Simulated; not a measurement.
# Ta6Au2, PBEsol: a self-consistent calculation at fixed positions

Program: an electronic-structure code (development build), plane waves with its own PAW datasets. The cell matches entry 1510309 of the Crystallography Open Database, at 1.001 times its volume per atom.

## Input

Lengths are in Å, energies in eV and positions fractional. Keys for the starting density, mixing and convergence are left out.

```yaml
crystal:
  lattice:
    - [5.221665, 0.0, 0.0]
    - [0.0, 5.221665, 0.0]
    - [0.0, 0.0, 5.221665]
  atoms:
    - { symbol: Ta, position: [0.25, 0.0, 0.5] }
    - { symbol: Ta, position: [0.5, 0.75, 0.0] }
    - { symbol: Ta, position: [0.75, 0.0, 0.5] }
    - { symbol: Ta, position: [0.5, 0.25, 0.0] }
    - { symbol: Ta, position: [0.0, 0.5, 0.75] }
    - { symbol: Ta, position: [0.0, 0.5, 0.25] }
    - { symbol: Au, position: [0.0, 0.0, 0.0] }
    - { symbol: Au, position: [0.5, 0.5, 0.5] }
kpoints:
  mp_grid: { grid: [4, 4, 4], shift: [0.0, 0.0, 0.0] }
magnetization:
  spin_polarized: false
scf:
  occupations: { method: fermi_dirac, width: 0.0137 }
  lower_state_search: "off"
hamiltonian:
  pseudopotentials: { kind: paw }
  xc: pbesol
basis:
  ecutwfc: 420
```

## Result

- Free energy: -84853.8300 eV per cell, -10606.7287 eV per atom (its zero depends on the PAW datasets)
- Energy extrapolated to zero smearing: -84853.8241 eV per cell
- Valence electrons: 116
- k-points at the start of the run: 10
- Spin: not polarised

Electrons near each atom are the smooth valence density's integral over a sphere (radii in Å: Ta 1.40, Au 1.40). The spheres may overlap, only waves up to 11 Å⁻¹ are summed, and the values aren't ionic charges.

| Atom | Electrons |
|---|---|
| Ta 1 | 11.31 |
| Ta 2 | 11.31 |
| Ta 3 | 11.31 |
| Ta 4 | 11.31 |
| Ta 5 | 11.31 |
| Ta 6 | 11.31 |
| Au 7 | 18.12 |
| Au 8 | 18.12 |

Long-wave Fourier components of the smooth valence density, as its integral over the cell times exp(-iG·r), in electrons:

| h k l | d, Å | Re | Im |
|---|---|---|---|
| 0 1 1 | 3.692 | 11.0 | 0.00 |
| 0 1 -1 | 3.692 | 11.0 | 0.00 |
| 1 0 1 | 3.692 | 11.0 | 0.00 |
| 1 0 -1 | 3.692 | 11.0 | 0.00 |
| 1 1 0 | 3.692 | 11.0 | 0.00 |
| 1 -1 0 | 3.692 | 11.0 | 0.00 |
| 0 0 2 | 2.611 | 31.5 | 0.00 |
| 0 2 0 | 2.611 | 31.5 | 0.00 |
| 2 0 0 | 2.611 | 31.5 | 0.00 |
| 0 1 2 | 2.335 | 18.2 | 0.00 |
| 0 1 -2 | 2.335 | 18.2 | 0.00 |
| 0 2 1 | 2.335 | -18.2 | 0.00 |
| 0 2 -1 | 2.335 | -18.2 | 0.00 |
| 1 0 2 | 2.335 | -18.2 | 0.00 |

This state isn't known to be the ground state.
